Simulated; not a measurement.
# Cs2TiKHg6, PBEsol: a self-consistent calculation at fixed positions

Program: an electronic-structure code (development build), plane waves with its own PAW datasets. The cell is a known structure type with other elements put in, at an estimated volume. It was generated, and needn't be a real material.

## Input

Lengths are in Å, energies in eV and positions fractional. Keys for the starting density, mixing and convergence are left out.

```yaml
crystal:
  lattice:
    - [0.0, 5.095705, 5.095705]
    - [5.095705, 0.0, 5.095705]
    - [5.095705, 5.095705, 0.0]
  atoms:
    - { symbol: Cs, position: [0.25, 0.25, 0.25] }
    - { symbol: Cs, position: [0.75, 0.75, 0.75] }
    - { symbol: Ti, position: [0.0, 0.0, 0.0] }
    - { symbol: K, position: [0.5, 0.5, 0.5] }
    - { symbol: Hg, position: [0.784, 0.216, 0.216] }
    - { symbol: Hg, position: [0.216, 0.784, 0.216] }
    - { symbol: Hg, position: [0.216, 0.784, 0.784] }
    - { symbol: Hg, position: [0.784, 0.216, 0.784] }
    - { symbol: Hg, position: [0.216, 0.216, 0.784] }
    - { symbol: Hg, position: [0.784, 0.784, 0.216] }
kpoints:
  mp_grid: { grid: [3, 3, 3], shift: [0.0, 0.0, 0.0] }
magnetization:
  spin_polarized: false
scf:
  occupations: { method: fermi_dirac }
  lower_state_search: "off"
hamiltonian:
  pseudopotentials: { kind: paw }
  xc: pbesol
basis:
  ecutwfc: 420
```

## Result

- Free energy: -97160.9783 eV per cell, -9716.0978 eV per atom (its zero depends on the PAW datasets)
- Energy extrapolated to zero smearing: -97160.8698 eV per cell
- Valence electrons: 159
- k-points at the start of the run: 4
- Spin: not polarised

Electrons near each atom are the smooth valence density's integral over a sphere (radii in Å: Cs 1.40, Ti 1.40, K 1.40, Hg 1.40). The spheres may overlap, only waves up to 11 Å⁻¹ are summed, and the values aren't ionic charges.

| Atom | Electrons |
|---|---|
| Cs 1 | 6.73 |
| Cs 2 | 6.73 |
| Ti 3 | 13.40 |
| K 4 | 8.05 |
| Hg 5 | 18.86 |
| Hg 6 | 18.86 |
| Hg 7 | 18.86 |
| Hg 8 | 18.86 |
| Hg 9 | 18.86 |
| Hg 10 | 18.86 |

Long-wave Fourier components of the smooth valence density, as its integral over the cell times exp(-iG·r), in electrons:

| h k l | d, Å | Re | Im |
|---|---|---|---|
| 0 1 0 | 5.884 | 25.3 | 0.00 |
| 1 0 0 | 5.884 | 25.3 | 0.00 |
| 1 1 1 | 5.884 | 25.3 | 0.00 |
| 0 0 1 | 5.884 | 25.3 | 0.00 |
| 0 1 1 | 5.096 | 41.6 | 0.00 |
| 1 0 1 | 5.096 | 41.6 | 0.00 |
| 1 1 0 | 5.096 | 41.6 | 0.00 |
| 1 -1 0 | 3.603 | -1.07 | 0.00 |
| 1 2 1 | 3.603 | -1.07 | 0.00 |
| 2 1 1 | 3.603 | -1.07 | 0.00 |
| 0 1 -1 | 3.603 | -1.07 | 0.00 |
| 1 0 -1 | 3.603 | -1.07 | 0.00 |
| 1 1 2 | 3.603 | -1.07 | 0.00 |
| 0 2 1 | 3.073 | -2.03 | 0.00 |

This state isn't known to be the ground state.
